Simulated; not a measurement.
# O8W2Mn2, a composed functional: a self-consistent calculation at fixed positions

Program: an electronic-structure code (development build), plane waves with its own PAW datasets. The cell is strained, with displaced atoms. It was generated, and needn't be a real material.

## Input

Lengths are in Å, energies in eV and positions fractional. Keys for the starting density, mixing and convergence are left out.

```yaml
crystal:
  lattice:
    - [4.913222, -0.025898, 0.057315]
    - [-0.030872, 5.777973, 0.006821]
    - [-0.045387, 0.00647, 4.847491]
  atoms:
    - { symbol: O, position: [0.255799, 0.380015, 0.393629] }
    - { symbol: O, position: [0.750622, 0.375958, 0.106181] }
    - { symbol: O, position: [0.739259, 0.628456, 0.614205] }
    - { symbol: O, position: [0.247045, 0.630393, 0.883508] }
    - { symbol: O, position: [0.203798, 0.101473, 0.938235] }
    - { symbol: O, position: [0.791219, 0.103061, 0.558421] }
    - { symbol: O, position: [0.78707, 0.886332, 0.064455] }
    - { symbol: O, position: [0.207299, 0.901045, 0.443761] }
    - { symbol: W, position: [0.998129, 0.192988, 0.250693] }
    - { symbol: W, position: [0.000388, 0.808781, 0.737959] }
    - { symbol: Mn, position: [0.495843, 0.687118, 0.248266] }
    - { symbol: Mn, position: [0.503745, 0.316175, 0.748371] }
kpoints:
  mp_grid: { grid: [4, 3, 4], shift: [0.0, 0.5, 0.0] }
magnetization:
  spin_polarized: false
scf:
  occupations: { method: cold, width: 0.1804 }
  lower_state_search: "off"
hamiltonian:
  pseudopotentials: { kind: paw }
  xc: { exchange: b88, correlation: lyp }
basis:
  ecutwfc: 420
```

## Result

- Free energy: -33185.0447 eV per cell, -2765.4204 eV per atom (its zero depends on the PAW datasets)
- Energy extrapolated to zero smearing: -33185.0444 eV per cell
- Valence electrons: 106
- k-points at the start of the run: 26
- Spin: not polarised

Electrons near each atom are the smooth valence density's integral over a sphere (radii in Å: O 0.95, W 1.40, Mn 1.40). The spheres may overlap, only waves up to 11 Å⁻¹ are summed, and the values aren't ionic charges.

| Atom | Electrons |
|---|---|
| O 1 | 5.77 |
| O 2 | 5.79 |
| O 3 | 5.82 |
| O 4 | 5.81 |
| O 5 | 5.77 |
| O 6 | 5.80 |
| O 7 | 5.75 |
| O 8 | 5.83 |
| W 9 | 13.70 |
| W 10 | 13.93 |
| Mn 11 | 14.27 |
| Mn 12 | 14.24 |

Long-wave Fourier components of the smooth valence density, as its integral over the cell times exp(-iG·r), in electrons:

| h k l | d, Å | Re | Im |
|---|---|---|---|
| 0 1 0 | 5.778 | -0.40 | 0.65 |
| 1 0 0 | 4.913 | 0.57 | 0.16 |
| 0 0 1 | 4.848 | -0.98 | 0.43 |
| 1 -1 0 | 3.763 | 19.2 | 0.14 |
| 1 1 0 | 3.724 | 20.0 | -0.42 |
| 0 1 1 | 3.718 | -0.09 | -0.26 |
| 0 1 -1 | 3.709 | -0.81 | 0.10 |
| 1 0 1 | 3.455 | -0.29 | 0.41 |
| 1 0 -1 | 3.447 | -0.18 | 0.39 |
| 1 -1 1 | 2.973 | 30.7 | 0.31 |
| 1 -1 -1 | 2.972 | -31.8 | -0.11 |
| 1 1 1 | 2.958 | -30.9 | -0.66 |
| 1 1 -1 | 2.948 | 29.5 | -1.71 |
| 0 2 0 | 2.889 | -19.9 | 0.50 |

This state isn't known to be the ground state.
